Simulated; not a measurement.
# TiO3Ba, B3LYP5: a self-consistent calculation at fixed positions

Program: an electronic-structure code (development build), plane waves with its own PAW datasets. The cell is a known structure type with other elements put in, at an estimated volume. It was generated, and needn't be a real material.

## Input

Lengths are in Å, energies in eV and positions fractional. Keys for the starting density, mixing and convergence are left out.

```yaml
crystal:
  lattice:
    - [4.082463, 0.0, 0.0]
    - [0.0, 4.082463, 0.0]
    - [0.0, 0.0, 4.082463]
  atoms:
    - { symbol: Ti, position: [0.5, 0.5, 0.5], spin: 1.0 }
    - { symbol: O, position: [0.5, 0.5, 0.0] }
    - { symbol: O, position: [0.0, 0.5, 0.5] }
    - { symbol: O, position: [0.5, 0.0, 0.5] }
    - { symbol: Ba, position: [0.0, 0.0, 0.0] }
kpoints:
  mp_grid: { grid: [3, 3, 3], shift: [0, 0, 0] }
magnetization:
  spin_polarized: true
scf:
  occupations: { method: gaussian, width: 0.1454 }
hamiltonian:
  pseudopotentials: { kind: paw }
  xc: b3lyp5
basis:
  ecutwfc: 420
```

## Result

The hybrid ran on the mesh above. Its free energy and density were then corrected to a 5×5×5 mesh, by adding the change that a BLYP run showed between the two meshes.

- Free energy: -10176.3612 eV per cell, -2035.2722 eV per atom (its zero depends on the PAW datasets)
- Valence electrons: 40
- k-points at the start of the run: 4
- Spin: collinear, with every site's spin moment under 0.01 μB

Electrons near each atom are the smooth valence density's integral over a sphere (radii in Å: Ti 1.40, O 0.95, Ba 1.40). The spheres may overlap, only waves up to 11 Å⁻¹ are summed, and the values aren't ionic charges.

| Atom | Electrons |
|---|---|
| Ti 1 | 11.29 |
| O 2 | 5.72 |
| O 3 | 5.72 |
| O 4 | 5.72 |
| Ba 5 | 7.40 |

Long-wave Fourier components of the smooth valence density, as its integral over the cell times exp(-iG·r), in electrons:

| h k l | d, Å | Re | Im |
|---|---|---|---|
| 0 0 1 | 4.082 | -8.51 | 0.00 |
| 0 1 0 | 4.082 | -8.51 | 0.00 |
| 1 0 0 | 4.082 | -8.51 | 0.00 |
| 0 1 1 | 2.887 | 5.60 | 0.00 |
| 0 1 -1 | 2.887 | 5.60 | 0.00 |
| 1 0 1 | 2.887 | 5.60 | 0.00 |
| 1 0 -1 | 2.887 | 5.60 | 0.00 |
| 1 1 0 | 2.887 | 5.60 | 0.00 |
| 1 -1 0 | 2.887 | 5.60 | 0.00 |
| 1 1 1 | 2.357 | 7.42 | 0.00 |
| 1 1 -1 | 2.357 | 7.42 | 0.00 |
| 1 -1 1 | 2.357 | 7.42 | 0.00 |
| 1 -1 -1 | 2.357 | 7.42 | 0.00 |
| 0 0 2 | 2.041 | 15.3 | 0.00 |

This state isn't known to be the ground state. A hybrid can settle in a wrong state on a partly filled d or f shell, so these values are doubtful.
